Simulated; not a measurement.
# B6Ce2, PBE: a self-consistent calculation at fixed positions

Program: an electronic-structure code (development build), plane waves with its own PAW datasets. The cell is a known structure type with other elements put in, at an estimated volume. It was generated, and needn't be a real material.

## Input

Lengths are in Å, energies in eV and positions fractional. Keys for the starting density, mixing and convergence are left out.

```yaml
crystal:
  lattice:
    - [3.58517627, 3.58517627, 0.0]
    - [3.58517627, -3.58517627, 0.0]
    - [0.0, 0.0, 3.58517627]
  atoms:
    - { symbol: B, position: [0.25, 0.75, 0.5] }
    - { symbol: B, position: [0.75, 0.25, 0.5] }
    - { symbol: B, position: [0.25, 0.25, 0.5] }
    - { symbol: B, position: [0.75, 0.75, 0.5] }
    - { symbol: B, position: [0.0, 0.5, 0.0] }
    - { symbol: B, position: [0.5, 0.0, 0.0] }
    - { symbol: Ce, position: [0.0, 0.0, 0.0] }
    - { symbol: Ce, position: [0.5, 0.5, 0.0] }
kpoints:
  mp_grid: { grid: [4, 4, 5], shift: [0.5, 0.5, 0.5] }
magnetization:
  spin_polarized: true
scf:
  occupations: { method: fermi_dirac, width: 0.103 }
hamiltonian:
  pseudopotentials: { kind: paw }
  xc: pbe
basis:
  ecutwfc: 420
```

## Result

- Free energy: -14077.4873 eV per cell, -1759.6859 eV per atom (its zero depends on the PAW datasets)
- Energy extrapolated to zero smearing: -14077.3653 eV per cell
- Valence electrons: 42
- k-points at the start of the run: 9
- Spin: collinear, with every site's spin moment under 0.01 μB

Electrons near each atom are the smooth valence density's integral over a sphere (radii in Å: B 1.15, Ce 1.40). The spheres may overlap, only waves up to 11 Å⁻¹ are summed, and the values aren't ionic charges.

| Atom | Electrons |
|---|---|
| B 1 | 2.53 |
| B 2 | 2.53 |
| B 3 | 2.53 |
| B 4 | 2.53 |
| B 5 | 2.52 |
| B 6 | 2.52 |
| Ce 7 | 9.92 |
| Ce 8 | 9.92 |

Long-wave Fourier components of the smooth valence density, as its integral over the cell times exp(-iG·r), in electrons:

| h k l | d, Å | Re | Im |
|---|---|---|---|
| 0 0 1 | 3.585 | 8.79 | 0.00 |
| 1 1 0 | 3.585 | 8.80 | 0.00 |
| 1 -1 0 | 3.585 | 8.80 | 0.00 |
| 0 2 0 | 2.535 | 4.42 | 0.00 |
| 1 1 1 | 2.535 | 4.42 | 0.00 |
| 1 1 -1 | 2.535 | 4.42 | 0.00 |
| 1 -1 1 | 2.535 | 4.42 | 0.00 |
| 1 -1 -1 | 2.535 | 4.42 | 0.00 |
| 2 0 0 | 2.535 | 4.42 | 0.00 |
| 0 2 1 | 2.070 | 6.09 | 0.00 |
| 0 2 -1 | 2.070 | 6.09 | 0.00 |
| 2 0 1 | 2.070 | 6.09 | 0.00 |
| 2 0 -1 | 2.070 | 6.09 | 0.00 |
| 0 0 2 | 1.793 | 2.67 | 0.00 |

This state isn't known to be the ground state. An open f shell has many self-consistent states, and a run often ends in a higher one.
